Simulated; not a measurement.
# GeO3, PBE: a self-consistent calculation at fixed positions

Program: an electronic-structure code (development build), plane waves with its own PAW datasets. The system is an isolated atom, molecule or cluster in a periodic box.

## Input

Lengths are in Å, energies in eV and positions fractional. Keys for the starting density, mixing and convergence are left out.

```yaml
crystal:
  lattice:
    - [13.763762, 0.0, 0.0]
    - [0.0, 14.414324, 0.0]
    - [0.0, 0.0, 14.290401]
  atoms:
    - { symbol: Ge, position: [0.525335582, 0.520839329, 0.514585099] }
    - { symbol: O, position: [0.431606745, 0.572231705, 0.584299124] }
    - { symbol: O, position: [0.566762758, 0.587872999, 0.415700876] }
    - { symbol: O, position: [0.568393255, 0.412127001, 0.535611473] }
kpoints:
  mp_grid: { grid: [1, 1, 1], shift: [0.0, 0.0, 0.0] }
magnetization:
  spin_polarized: false
scf:
  occupations: { method: methfessel_paxton, width: 0.0462 }
  lower_state_search: "off"
hamiltonian:
  pseudopotentials: { kind: paw }
  xc: pbe
basis:
  ecutwfc: 420
```

## Result

- Free energy: -5988.4838 eV per cell, -1497.1209 eV per atom (its zero depends on the PAW datasets)
- Energy extrapolated to zero smearing: -5988.4805 eV per cell
- Valence electrons: 32
- k-points at the start of the run: 1
- Spin: not polarised

Electrons near each atom are the smooth valence density's integral over a sphere (radii in Å: Ge 1.40, O 0.95). The spheres may overlap, only waves up to 11 Å⁻¹ are summed, and the values aren't ionic charges.

| Atom | Electrons |
|---|---|
| Ge 1 | 14.15 |
| O 2 | 5.39 |
| O 3 | 5.37 |
| O 4 | 5.48 |

Long-wave Fourier components of the smooth valence density, as its integral over the cell times exp(-iG·r), in electrons:

| h k l | d, Å | Re | Im |
|---|---|---|---|
| 0 1 0 | 14.414 | -28.9 | 4.37 |
| 0 0 1 | 14.290 | -29.5 | 2.56 |
| 1 0 0 | 13.764 | -29.6 | 4.56 |
| 0 1 1 | 10.148 | 27.6 | -6.02 |
| 0 1 -1 | 10.148 | 25.9 | -1.12 |
| 1 1 0 | 9.954 | 27.6 | -8.02 |
| 1 -1 0 | 9.954 | 25.9 | 0.07 |
| 1 0 1 | 9.913 | 29.2 | -6.78 |
| 1 0 -1 | 9.913 | 25.6 | -2.06 |
| 1 1 1 | 8.168 | -28.0 | 10.9 |
| 1 1 -1 | 8.168 | -23.5 | 3.47 |
| 1 -1 1 | 8.168 | -24.8 | 1.35 |
| 1 -1 -1 | 8.168 | -23.2 | -0.25 |
| 0 2 0 | 7.207 | 20.7 | -7.77 |

This state isn't known to be the ground state.
